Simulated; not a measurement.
# Mn2Se4, PBE: a self-consistent calculation at fixed positions

Program: an electronic-structure code (development build), plane waves with its own PAW datasets. The cell is a known structure type with other elements put in, at an estimated volume. It was generated, and needn't be a real material.

## Input

Lengths are in Å, energies in eV and positions fractional. Keys for the starting density, mixing and convergence are left out.

```yaml
crystal:
  lattice:
    - [4.849273, 0.0, 0.0]
    - [0.0, 5.849847, 0.0]
    - [0.0, 0.0, 3.624323]
  atoms:
    - { symbol: Mn, position: [0.0, 0.0, 0.0], spin: 4.5, spin_axis: [-0.78136, 0.03608, 0.62304] }
    - { symbol: Mn, position: [0.5, 0.5, 0.5], spin: 4.5, spin_axis: [-0.91199, 0.23558, -0.33583] }
    - { symbol: Se, position: [0.2135, 0.3691, 0.0] }
    - { symbol: Se, position: [0.7865, 0.6309, 0.0] }
    - { symbol: Se, position: [0.7135, 0.1309, 0.5] }
    - { symbol: Se, position: [0.2865, 0.8691, 0.5] }
kpoints:
  mp_grid: { grid: [4, 3, 5], shift: [0.0, 0.0, 0.5] }
magnetization:
  noncollinear: true
  spin_orbit: false
scf:
  occupations: { method: fermi_dirac, width: 0.1005 }
hamiltonian:
  pseudopotentials: { kind: paw }
  xc: pbe
basis:
  ecutwfc: 420
```

## Result

- Free energy: -29676.1350 eV per cell, -4946.0225 eV per atom (its zero depends on the PAW datasets)
- Energy extrapolated to zero smearing: -29676.0840 eV per cell
- Valence electrons: 94
- k-points at the start of the run: 18
- Spin: spinor wavefunctions
- Total spin moment of the cell: about (0.0, 0.0, 0.0) μB

Electrons near each atom are the smooth valence density's integral over a sphere (radii in Å: Mn 1.40, Se 1.40). The spheres may overlap, only waves up to 11 Å⁻¹ are summed, and the values aren't ionic charges. The spin moments are the program's own, under a smooth weight round each atom that overlaps its neighbours', so an atom can show some of a neighbour's spin and they needn't add up to the total.

| Atom | Electrons | Spin moment (x, y, z), μB |
|---|---|---|
| Mn 1 | 14.95 | 0.20, -0.30, 1.47 |
| Mn 2 | 14.95 | -0.20, 0.30, -1.47 |
| Se 3 | 15.19 | 0.00, 0.00, 0.00 |
| Se 4 | 15.19 | 0.00, 0.00, 0.00 |
| Se 5 | 15.19 | 0.00, 0.00, 0.00 |
| Se 6 | 15.19 | 0.00, 0.00, 0.00 |

Long-wave Fourier components of the smooth valence density, as the integral over the cell of the density times exp(-iG·r), in electrons:

| h k l | d, Å | Re | Im |
|---|---|---|---|
| 1 1 0 | 3.733 | 15.8 | 0.00 |
| 1 -1 0 | 3.733 | 15.8 | 0.00 |
| 0 1 1 | 3.081 | -8.77 | 0.00 |
| 0 1 -1 | 3.081 | -8.77 | 0.00 |
| 0 2 0 | 2.925 | 17.3 | 0.00 |
| 1 0 1 | 2.903 | 30.1 | 0.00 |
| 1 0 -1 | 2.903 | 30.1 | 0.00 |
| 1 1 1 | 2.600 | -28.0 | 0.00 |
| 1 1 -1 | 2.600 | -28.0 | 0.00 |
| 1 -1 1 | 2.600 | 28.0 | 0.00 |
| 1 -1 -1 | 2.600 | 28.0 | 0.00 |
| 1 2 0 | 2.505 | 37.0 | 0.00 |
| 1 -2 0 | 2.505 | -37.0 | 0.00 |
| 2 0 0 | 2.425 | -15.6 | 0.00 |

This state isn't known to be the ground state.
